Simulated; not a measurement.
# NCH5, PBE: a self-consistent calculation at fixed positions

Program: an electronic-structure code (development build), plane waves with its own PAW datasets. The system is an isolated atom, molecule or cluster in a periodic box.

## Input

Lengths are in Å, energies in eV and positions fractional. Keys for the starting density, mixing and convergence are left out.

```yaml
crystal:
  lattice:
    - [12.638329, 0.0, 0.0]
    - [0.0, 13.605362, 0.0]
    - [0.0, 0.0, 13.540954]
  atoms:
    - { symbol: "N", position: [0.495781954, 0.454169368, 0.47652998] }
    - { symbol: C, position: [0.510895905, 0.550989343, 0.519403067] }
    - { symbol: H, position: [0.542117616, 0.40491619, 0.514635796] }
    - { symbol: H, position: [0.527678881, 0.45676749, 0.406842188] }
    - { symbol: H, position: [0.564101278, 0.59508381, 0.4768113] }
    - { symbol: H, position: [0.435898722, 0.58758222, 0.523975603] }
    - { symbol: H, position: [0.54303553, 0.541798615, 0.593157812] }
kpoints:
  mp_grid: { grid: [1, 1, 1], shift: [0.0, 0.0, 0.0] }
magnetization:
  spin_polarized: false
scf:
  occupations: { method: fermi_dirac }
  lower_state_search: "off"
hamiltonian:
  pseudopotentials: { kind: paw }
  xc: pbe
basis:
  ecutwfc: 420
```

## Result

- Free energy: -715.3036 eV per cell, -102.1862 eV per atom (its zero depends on the PAW datasets)
- Energy extrapolated to zero smearing: -715.3036 eV per cell
- Valence electrons: 14
- k-points at the start of the run: 1
- Spin: not polarised

Electrons near each atom are the smooth valence density's integral over a sphere (radii in Å: N 1.02, C 1.06, H 0.66). The spheres may overlap, only waves up to 11 Å⁻¹ are summed, and the values aren't ionic charges.

| Atom | Electrons |
|---|---|
| N 1 | 5.46 |
| C 2 | 4.78 |
| H 3 | 0.95 |
| H 4 | 0.96 |
| H 5 | 0.91 |
| H 6 | 0.91 |
| H 7 | 0.89 |

Long-wave Fourier components of the smooth valence density, as its integral over the cell times exp(-iG·r), in electrons:

| h k l | d, Å | Re | Im |
|---|---|---|---|
| 0 1 0 | 13.605 | -12.7 | 0.31 |
| 0 0 1 | 13.541 | -13.3 | -0.15 |
| 1 0 0 | 12.638 | -13.4 | 0.68 |
| 0 1 1 | 9.598 | 11.5 | -0.14 |
| 0 1 -1 | 9.598 | 12.7 | -0.44 |
| 1 1 0 | 9.260 | 12.1 | -0.84 |
| 1 -1 0 | 9.260 | 12.3 | -0.37 |
| 1 0 1 | 9.239 | 12.7 | -0.44 |
| 1 0 -1 | 9.239 | 12.7 | -0.77 |
| 1 1 1 | 7.643 | -10.9 | 0.60 |
| 1 1 -1 | 7.643 | -12.1 | 0.91 |
| 1 -1 1 | 7.643 | -12.2 | 0.15 |
| 1 -1 -1 | 7.643 | -11.1 | 0.49 |
| 0 2 0 | 6.803 | 9.42 | -0.39 |

This state isn't known to be the ground state.
